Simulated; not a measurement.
# Al2B2O6, r2SCAN: a self-consistent calculation at fixed positions

Program: an electronic-structure code (development build), plane waves with its own PAW datasets. The cell is strained, with displaced atoms. It was generated, and needn't be a real material.

## Input

Lengths are in Å, energies in eV and positions fractional. Keys for the starting density, mixing and convergence are left out.

```yaml
crystal:
  lattice:
    - [4.392403, -0.003233, -0.00127]
    - [-2.199001, 3.81206, -0.003136]
    - [-2.198438, 1.267295, 4.509773]
  atoms:
    - { symbol: Al, position: [0.987497, 0.023325, 0.985036] }
    - { symbol: Al, position: [0.485579, 0.481782, 0.502975] }
    - { symbol: B, position: [0.24822, 0.766581, 0.717267] }
    - { symbol: B, position: [0.716089, 0.249397, 0.22898] }
    - { symbol: O, position: [0.914357, 0.74975, 0.736351] }
    - { symbol: O, position: [0.214234, 0.450136, 0.721081] }
    - { symbol: O, position: [0.567663, 0.089049, 0.72623] }
    - { symbol: O, position: [0.029835, 0.250871, 0.241027] }
    - { symbol: O, position: [0.726169, 0.558346, 0.238714] }
    - { symbol: O, position: [0.426503, 0.933149, 0.248663] }
kpoints:
  mp_grid: { grid: [5, 5, 4], shift: [0.0, 0.0, 0.5] }
magnetization:
  spin_polarized: false
scf:
  occupations: { method: fermi_dirac }
  lower_state_search: "off"
hamiltonian:
  pseudopotentials: { kind: paw }
  xc: r2scan
basis:
  ecutwfc: 500
```

## Result

- Free energy: -4818.3980 eV per cell, -481.8398 eV per atom (its zero depends on the PAW datasets)
- Energy extrapolated to zero smearing: -4818.3980 eV per cell
- Valence electrons: 48
- k-points at the start of the run: 50
- Spin: not polarised

Electrons near each atom are the smooth valence density's integral over a sphere (radii in Å: Al 1.40, B 1.15, O 0.95). The spheres may overlap, only waves up to 11 Å⁻¹ are summed, and the values aren't ionic charges.

| Atom | Electrons |
|---|---|
| Al 1 | 3.77 |
| Al 2 | 4.26 |
| B 3 | 5.09 |
| B 4 | 5.74 |
| O 5 | 5.98 |
| O 6 | 6.11 |
| O 7 | 6.09 |
| O 8 | 6.08 |
| O 9 | 6.05 |
| O 10 | 6.06 |

Long-wave Fourier components of the smooth valence density, as its integral over the cell times exp(-iG·r), in electrons:

| h k l | d, Å | Re | Im |
|---|---|---|---|
| 0 0 1 | 4.510 | -1.65 | -0.10 |
| 0 1 0 | 3.670 | -0.54 | -0.59 |
| 1 -1 -1 | 3.665 | 0.41 | -0.09 |
| 1 0 0 | 3.660 | 0.26 | 1.56 |
| 1 -1 0 | 3.319 | -4.80 | 0.06 |
| 1 0 -1 | 3.317 | -2.96 | -0.37 |
| 0 1 1 | 3.317 | -3.39 | -0.53 |
| 0 1 -1 | 2.532 | 3.49 | 0.06 |
| 1 -1 -2 | 2.528 | 4.09 | -0.79 |
| 1 0 1 | 2.526 | 3.74 | 1.90 |
| 0 0 2 | 2.255 | -22.5 | -4.41 |
| 1 0 -2 | 2.207 | -0.09 | -1.13 |
| 1 -1 1 | 2.206 | 0.66 | -0.50 |
| 0 1 2 | 2.204 | -0.18 | 0.94 |

This state isn't known to be the ground state.
